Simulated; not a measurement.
# O18Bi6Ag6, r2SCAN: a self-consistent calculation at fixed positions

Program: an electronic-structure code (development build), plane waves with its own PAW datasets. The cell is a slab in vacuum. It was generated, and needn't be a real material.

## Input

Lengths are in Å, energies in eV and positions fractional. Keys for the starting density, mixing and convergence are left out.

```yaml
crystal:
  lattice:
    - [5.714908, 0.0, 0.0]
    - [-2.736848, -4.787748, 0.0]
    - [0.0, 0.0, 32.02219649]
  atoms:
    - { symbol: O, position: [0.83698, 0.477705, 0.29650764] }
    - { symbol: O, position: [0.239289, 0.186608, 0.4671639] }
    - { symbol: O, position: [0.701395, 0.936676, 0.6335746] }
    - { symbol: O, position: [0.162777, 0.229463, 0.29304086] }
    - { symbol: O, position: [0.630695, 0.971727, 0.46596759] }
    - { symbol: O, position: [0.067828, 0.728536, 0.62991811] }
    - { symbol: O, position: [0.599809, 0.872024, 0.29530007] }
    - { symbol: O, position: [0.021147, 0.594121, 0.46214131] }
    - { symbol: O, position: [0.464213, 0.354248, 0.63250564] }
    - { symbol: O, position: [0.629376, 0.272365, 0.36793183] }
    - { symbol: O, position: [0.039668, 0.014776, 0.53726963] }
    - { symbol: O, position: [0.506419, 0.732467, 0.709687] }
    - { symbol: O, position: [0.260015, 0.52372, 0.36943479] }
    - { symbol: O, position: [0.690598, 0.23391, 0.53586022] }
    - { symbol: O, position: [0.131259, 0.976911, 0.70508542] }
    - { symbol: O, position: [0.861381, 0.875802, 0.36632058] }
    - { symbol: O, position: [0.287554, 0.622916, 0.53757369] }
    - { symbol: O, position: [0.724048, 0.346943, 0.70831657] }
    - { symbol: Bi, position: [0.887047, 0.193927, 0.33123783] }
    - { symbol: Bi, position: [0.295326, 0.910933, 0.50439585] }
    - { symbol: Bi, position: [0.775177, 0.690968, 0.67150216] }
    - { symbol: Bi, position: [0.549704, 0.536352, 0.33083761] }
    - { symbol: Bi, position: [0.981361, 0.252931, 0.50050287] }
    - { symbol: Bi, position: [0.439343, 0.002569, 0.66774518] }
    - { symbol: Ag, position: [0.236958, 0.88821, 0.39250596] }
    - { symbol: Ag, position: [0.684168, 0.638276, 0.56893238] }
    - { symbol: Ag, position: [0.147854, 0.372488, 0.73455912] }
    - { symbol: Ag, position: [0.193817, 0.853625, 0.26544088] }
    - { symbol: Ag, position: [0.611272, 0.582448, 0.43427539] }
    - { symbol: Ag, position: [0.049106, 0.298547, 0.60113482] }
kpoints:
  mp_grid: { grid: [4, 4, 1], shift: [0.5, 0.5, 0.0] }
magnetization:
  spin_polarized: false
scf:
  occupations: { method: fermi_dirac }
  lower_state_search: "off"
hamiltonian:
  pseudopotentials: { kind: paw }
  xc: r2scan
efield:
  axis: 3
  dipole_correction: true
basis:
  ecutwfc: 500
```

## Result

- Free energy: -130292.8322 eV per cell, -4343.0944 eV per atom (its zero depends on the PAW datasets)
- Energy extrapolated to zero smearing: -130292.7860 eV per cell
- Valence electrons: 312
- k-points at the start of the run: 8
- Spin: not polarised

Electrons near each atom are the smooth valence density's integral over a sphere (radii in Å: O 0.95, Bi 1.40, Ag 1.40). The spheres may overlap, only waves up to 11 Å⁻¹ are summed, and the values aren't ionic charges.

| Atom | Electrons |
|---|---|
| O 1 | 5.69 |
| O 2 | 5.73 |
| O 3 | 5.76 |
| O 4 | 5.70 |
| O 5 | 5.65 |
| O 6 | 5.62 |
| O 7 | 5.70 |
| O 8 | 5.62 |
| O 9 | 5.61 |
| O 10 | 5.68 |
| O 11 | 5.81 |
| O 12 | 5.68 |
| O 13 | 5.64 |
| O 14 | 5.68 |
| O 15 | 5.66 |
| O 16 | 5.71 |
| O 17 | 5.74 |
| O 18 | 5.60 |
| Bi 19 | 13.37 |
| Bi 20 | 13.25 |
| Bi 21 | 13.19 |
| Bi 22 | 13.09 |
| Bi 23 | 13.46 |
| Bi 24 | 13.00 |
| Ag 25 | 17.90 |
| Ag 26 | 17.84 |
| Ag 27 | 17.85 |
| Ag 28 | 17.81 |
| Ag 29 | 17.81 |
| Ag 30 | 17.85 |

Long-wave Fourier components of the smooth valence density, as its integral over the cell times exp(-iG·r), in electrons:

| h k l | d, Å | Re | Im |
|---|---|---|---|
| 0 0 1 | 32.022 | -196 | 0.56 |
| 0 0 2 | 16.011 | -5.47 | -0.75 |
| 0 0 3 | 10.674 | 68.1 | 1.99 |
| 0 0 4 | 8.005 | 4.13 | -4.86 |
| 0 0 5 | 6.404 | -47.5 | 6.59 |
| 0 0 6 | 5.337 | 9.86 | -4.15 |
| 1 0 0 | 4.962 | 10.3 | -9.94 |
| 1 0 1 | 4.903 | -7.90 | 0.55 |
| 1 0 -1 | 4.903 | 3.22 | -7.10 |
| 1 -1 0 | 4.853 | 11.2 | 3.26 |
| 1 -1 1 | 4.798 | -30.8 | 7.94 |
| 1 -1 -1 | 4.798 | 9.28 | -11.2 |
| 0 1 0 | 4.788 | -4.53 | 12.2 |
| 1 0 2 | 4.739 | 4.73 | 2.69 |

This state isn't known to be the ground state.
